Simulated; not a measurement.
# Pb2Ni3Se2, PBE: a self-consistent calculation at fixed positions

Program: an electronic-structure code (development build), plane waves with its own PAW datasets. The cell is a known structure type with other elements put in, then strained and with its atoms displaced. It was generated, and needn't be a real material.

## Input

Lengths are in Å, energies in eV and positions fractional. Keys for the starting density, mixing and convergence are left out.

```yaml
crystal:
  lattice:
    - [2.717981, -1.616665, -4.569489]
    - [-0.043712, 3.181625, -4.577972]
    - [2.974553, 1.714323, 4.692079]
  atoms:
    - { symbol: Pb, position: [0.986892, 0.023404, 0.990765] }
    - { symbol: Pb, position: [0.513883, 0.500666, 0.499676] }
    - { symbol: Ni, position: [0.499795, 0.993674, 0.501241] }
    - { symbol: Ni, position: [0.021226, 0.504166, 0.53627] }
    - { symbol: Ni, position: [0.989053, 0.992024, 0.507393] }
    - { symbol: Se, position: [0.278693, 0.294866, 0.833198] }
    - { symbol: Se, position: [0.705301, 0.737347, 0.15195] }
kpoints:
  mp_grid: { grid: [4, 4, 4], shift: [0.5, 0.0, 0.5] }
magnetization:
  spin_polarized: false
scf:
  occupations: { method: fermi_dirac, width: 0.104 }
  lower_state_search: "off"
hamiltonian:
  pseudopotentials: { kind: paw }
  xc: pbe
basis:
  ecutwfc: 420
```

## Result

- Free energy: -52271.2506 eV per cell, -7467.3215 eV per atom (its zero depends on the PAW datasets)
- Energy extrapolated to zero smearing: -52271.1825 eV per cell
- Valence electrons: 114
- k-points at the start of the run: 32
- Spin: not polarised

Electrons near each atom are the smooth valence density's integral over a sphere (radii in Å: Pb 1.40, Ni 1.38, Se 1.40). The spheres may overlap, only waves up to 11 Å⁻¹ are summed, and the values aren't ionic charges.

| Atom | Electrons |
|---|---|
| Pb 1 | 11.98 |
| Pb 2 | 12.04 |
| Ni 3 | 17.86 |
| Ni 4 | 17.97 |
| Ni 5 | 17.86 |
| Se 6 | 15.45 |
| Se 7 | 15.20 |

Long-wave Fourier components of the smooth valence density, as its integral over the cell times exp(-iG·r), in electrons:

| h k l | d, Å | Re | Im |
|---|---|---|---|
| 0 0 1 | 4.757 | -32.9 | 5.75 |
| 1 1 -1 | 4.609 | 11.8 | -0.65 |
| 0 1 0 | 4.543 | 10.9 | 0.86 |
| 1 0 0 | 4.526 | 9.55 | 0.40 |
| 0 1 -1 | 4.010 | -19.8 | 2.33 |
| 1 0 -1 | 4.006 | -19.9 | -3.77 |
| 1 1 0 | 3.951 | -19.3 | 3.30 |
| 1 1 -2 | 2.905 | 16.9 | -6.18 |
| 0 1 1 | 2.850 | 15.7 | -5.31 |
| 1 0 1 | 2.843 | 16.1 | 6.13 |
| 1 2 -1 | 2.787 | 20.8 | -8.82 |
| 2 1 -1 | 2.778 | 21.3 | -7.04 |
| 1 -1 0 | 2.768 | 20.7 | 6.28 |
| 1 0 -2 | 2.468 | -3.57 | 6.67 |

This state isn't known to be the ground state.
